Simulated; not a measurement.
# Rb2O2Cl2, r2SCANh: a self-consistent calculation at fixed positions

Program: an electronic-structure code (development build), plane waves with its own PAW datasets. The cell is a known structure type with other elements put in, then strained and with its atoms displaced. It was generated, and needn't be a real material.

## Input

Lengths are in Å, energies in eV and positions fractional. Keys for the starting density, mixing and convergence are left out.

```yaml
crystal:
  lattice:
    - [4.203249, -0.049141, -0.01038]
    - [-0.049141, 4.158868, 0.022096]
    - [-0.017603, 0.037472, 7.26249]
  atoms:
    - { symbol: Rb, position: [0.037341, 0.47065, 0.173008] }
    - { symbol: Rb, position: [0.502574, 0.958128, 0.815623] }
    - { symbol: O, position: [0.986956, 0.928941, 0.013797] }
    - { symbol: O, position: [0.470006, 0.553431, 0.010259] }
    - { symbol: Cl, position: [0.020783, 0.47354, 0.608232] }
    - { symbol: Cl, position: [0.5133, 0.000892, 0.370409] }
kpoints:
  mp_grid: { grid: [3, 3, 2], shift: [0, 0, 0] }
magnetization:
  spin_polarized: false
scf:
  occupations: { method: fermi_dirac }
hamiltonian:
  pseudopotentials: { kind: paw }
  xc: r2scanh
basis:
  ecutwfc: 500
```

## Result

The hybrid ran on the mesh above. Its free energy and density were then corrected to a 4×4×3 mesh, by adding the change that an r2SCAN run showed between the two meshes.

- Free energy: -9852.1236 eV per cell, -1642.0206 eV per atom (its zero depends on the PAW datasets)
- Valence electrons: 44
- k-points at the start of the run: 10
- Spin: not polarised

Electrons near each atom are the smooth valence density's integral over a sphere (radii in Å: Rb 1.40, O 0.95, Cl 1.28). The spheres may overlap, only waves up to 11 Å⁻¹ are summed, and the values aren't ionic charges.

| Atom | Electrons |
|---|---|
| Rb 1 | 7.64 |
| Rb 2 | 7.61 |
| O 3 | 5.35 |
| O 4 | 5.36 |
| Cl 5 | 6.04 |
| Cl 6 | 6.01 |

Long-wave Fourier components of the smooth valence density, as its integral over the cell times exp(-iG·r), in electrons:

| h k l | d, Å | Re | Im |
|---|---|---|---|
| 0 0 1 | 7.262 | 8.88 | -1.24 |
| 1 0 0 | 4.202 | -0.10 | -2.03 |
| 0 1 0 | 4.158 | -0.21 | 3.52 |
| 1 0 -1 | 3.645 | 0.42 | 2.56 |
| 0 0 2 | 3.631 | 3.81 | -1.85 |
| 1 0 1 | 3.630 | -0.57 | -4.23 |
| 0 1 1 | 3.625 | -1.50 | 7.44 |
| 0 1 -1 | 3.592 | 1.15 | 1.32 |
| 1 -1 0 | 2.991 | -6.62 | 4.69 |
| 1 1 0 | 2.922 | -6.57 | 0.94 |
| 1 -1 -1 | 2.776 | 8.71 | 1.32 |
| 1 -1 1 | 2.755 | 8.75 | 0.31 |
| 1 0 -2 | 2.754 | 2.61 | 11.7 |
| 0 1 2 | 2.749 | -2.59 | 14.1 |

This state isn't known to be the ground state.
